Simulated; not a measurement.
# Os2Sb4, PBE with spin-orbit coupling: a self-consistent calculation at fixed positions

Program: an electronic-structure code (development build), plane waves with its own PAW datasets. The cell is strained, with displaced atoms. It was generated, and needn't be a real material.

## Input

Lengths are in Å, energies in eV and positions fractional. Keys for the starting density, mixing and convergence are left out.

```yaml
crystal:
  lattice:
    - [5.909127, -0.00265, -0.088428]
    - [-0.002982, 6.816067, -0.050634]
    - [-0.047791, -0.024312, 3.194808]
  atoms:
    - { symbol: Os, position: [0.021315, 0.012089, 0.025102], spin: 2, spin_axis: [-0.01496, -0.00761, 0.99986] }
    - { symbol: Os, position: [0.499267, 0.498848, 0.459317], spin: 2, spin_axis: [-0.01496, -0.00761, 0.99986] }
    - { symbol: Sb, position: [0.196018, 0.319933, 0.971565] }
    - { symbol: Sb, position: [0.791116, 0.640819, 0.962624] }
    - { symbol: Sb, position: [0.61272, 0.093438, 0.532902] }
    - { symbol: Sb, position: [0.33498, 0.865229, 0.550362] }
kpoints:
  mp_grid: { grid: [3, 3, 6], shift: [0.0, 0.5, 0.0] }
magnetization:
  noncollinear: true
  spin_orbit: true
scf:
  occupations: { method: fermi_dirac }
hamiltonian:
  pseudopotentials: { kind: paw_fr }
  xc: pbe
basis:
  ecutwfc: 420
```

## Result

- Free energy: -48770.6767 eV per cell, -8128.4461 eV per atom (its zero depends on the PAW datasets)
- Energy extrapolated to zero smearing: -48770.6315 eV per cell
- Valence electrons: 92
- k-points at the start of the run: 54
- Spin: spinor wavefunctions, with every site's spin moment under 0.01 μB

Electrons near each atom are the smooth valence density's integral over a sphere (radii in Å: Os 1.40, Sb 1.40). The spheres may overlap, only waves up to 11 Å⁻¹ are summed, and the values aren't ionic charges.

| Atom | Electrons |
|---|---|
| Os 1 | 14.96 |
| Os 2 | 14.98 |
| Sb 3 | 13.42 |
| Sb 4 | 13.30 |
| Sb 5 | 13.45 |
| Sb 6 | 13.63 |

Long-wave Fourier components of the smooth valence density, as its integral over the cell times exp(-iG·r), in electrons:

| h k l | d, Å | Re | Im |
|---|---|---|---|
| 0 1 0 | 6.816 | 5.68 | -0.34 |
| 1 0 0 | 5.907 | -8.73 | -4.27 |
| 1 -1 0 | 4.466 | 16.7 | -2.79 |
| 1 1 0 | 4.461 | 2.91 | -5.94 |
| 0 2 0 | 3.408 | 14.8 | -2.84 |
| 0 0 1 | 3.193 | 0.44 | 4.64 |
| 2 0 0 | 2.954 | 0.22 | -4.51 |
| 1 -2 0 | 2.953 | -31.6 | 5.13 |
| 1 2 0 | 2.950 | 22.5 | 5.68 |
| 0 1 -1 | 2.909 | -2.86 | -5.49 |
| 0 1 1 | 2.875 | -5.50 | -1.08 |
| 1 0 -1 | 2.845 | 31.7 | 1.31 |
| 1 0 1 | 2.775 | 31.8 | -0.30 |
| 2 -1 0 | 2.711 | 23.0 | -0.59 |

This state isn't known to be the ground state.
